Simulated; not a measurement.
# Ho2As2, PBE: a self-consistent calculation at fixed positions

Program: an electronic-structure code (development build), plane waves with its own PAW datasets. The cell is strained, with displaced atoms. It was generated, and needn't be a real material.

## Input

Lengths are in Å, energies in eV and positions fractional. Keys for the starting density, mixing and convergence are left out.

```yaml
crystal:
  lattice:
    - [-2.794091, 0.000207, 2.794233]
    - [2.793964, -8.4e-05, 2.794105]
    - [-0.000291, 5.588009, 0.000122]
  atoms:
    - { symbol: Ho, position: [0.998882, 0.000316, 0.994973] }
    - { symbol: Ho, position: [0.508565, 0.504532, 0.500328] }
    - { symbol: As, position: [0.005956, 0.003158, 0.499416] }
    - { symbol: As, position: [0.486439, 0.486302, 0.001096] }
kpoints:
  mp_grid: { grid: [5, 5, 3], shift: [0.5, 0.5, 0.5] }
magnetization:
  spin_polarized: false
scf:
  occupations: { method: fermi_dirac }
  lower_state_search: "off"
hamiltonian:
  pseudopotentials: { kind: paw }
  xc: pbe
basis:
  ecutwfc: 420
```

## Result

- Free energy: -32351.0592 eV per cell, -8087.7648 eV per atom (its zero depends on the PAW datasets)
- Energy extrapolated to zero smearing: -32350.4275 eV per cell
- Valence electrons: 72
- k-points at the start of the run: 38
- Spin: not polarised

Electrons near each atom are the smooth valence density's integral over a sphere (radii in Å: Ho 1.40, As 1.40). The spheres may overlap, only waves up to 11 Å⁻¹ are summed, and the values aren't ionic charges.

| Atom | Electrons |
|---|---|
| Ho 1 | 19.05 |
| Ho 2 | 19.04 |
| As 3 | 14.30 |
| As 4 | 14.30 |

Long-wave Fourier components of the smooth valence density, as its integral over the cell times exp(-iG·r), in electrons:

| h k l | d, Å | Re | Im |
|---|---|---|---|
| 0 0 1 | 5.588 | -0.01 | 0.47 |
| 1 0 0 | 3.951 | 0.06 | -0.49 |
| 0 1 0 | 3.951 | 0.05 | -0.84 |
| 1 0 1 | 3.227 | 7.23 | -0.72 |
| 0 1 -1 | 3.226 | 7.26 | -1.60 |
| 1 0 -1 | 3.226 | 7.25 | -1.63 |
| 0 1 1 | 3.226 | 7.25 | -0.69 |
| 1 1 0 | 2.794 | 44.8 | 0.11 |
| 1 -1 0 | 2.794 | 45.0 | -0.39 |
| 0 0 2 | 2.794 | 44.9 | 0.69 |
| 1 1 1 | 2.499 | -0.07 | 3.34 |
| 1 -1 1 | 2.499 | 0.00 | 0.86 |
| 1 1 -1 | 2.499 | -0.09 | 2.72 |
| 1 -1 -1 | 2.499 | 0.00 | 0.24 |

This state isn't known to be the ground state.
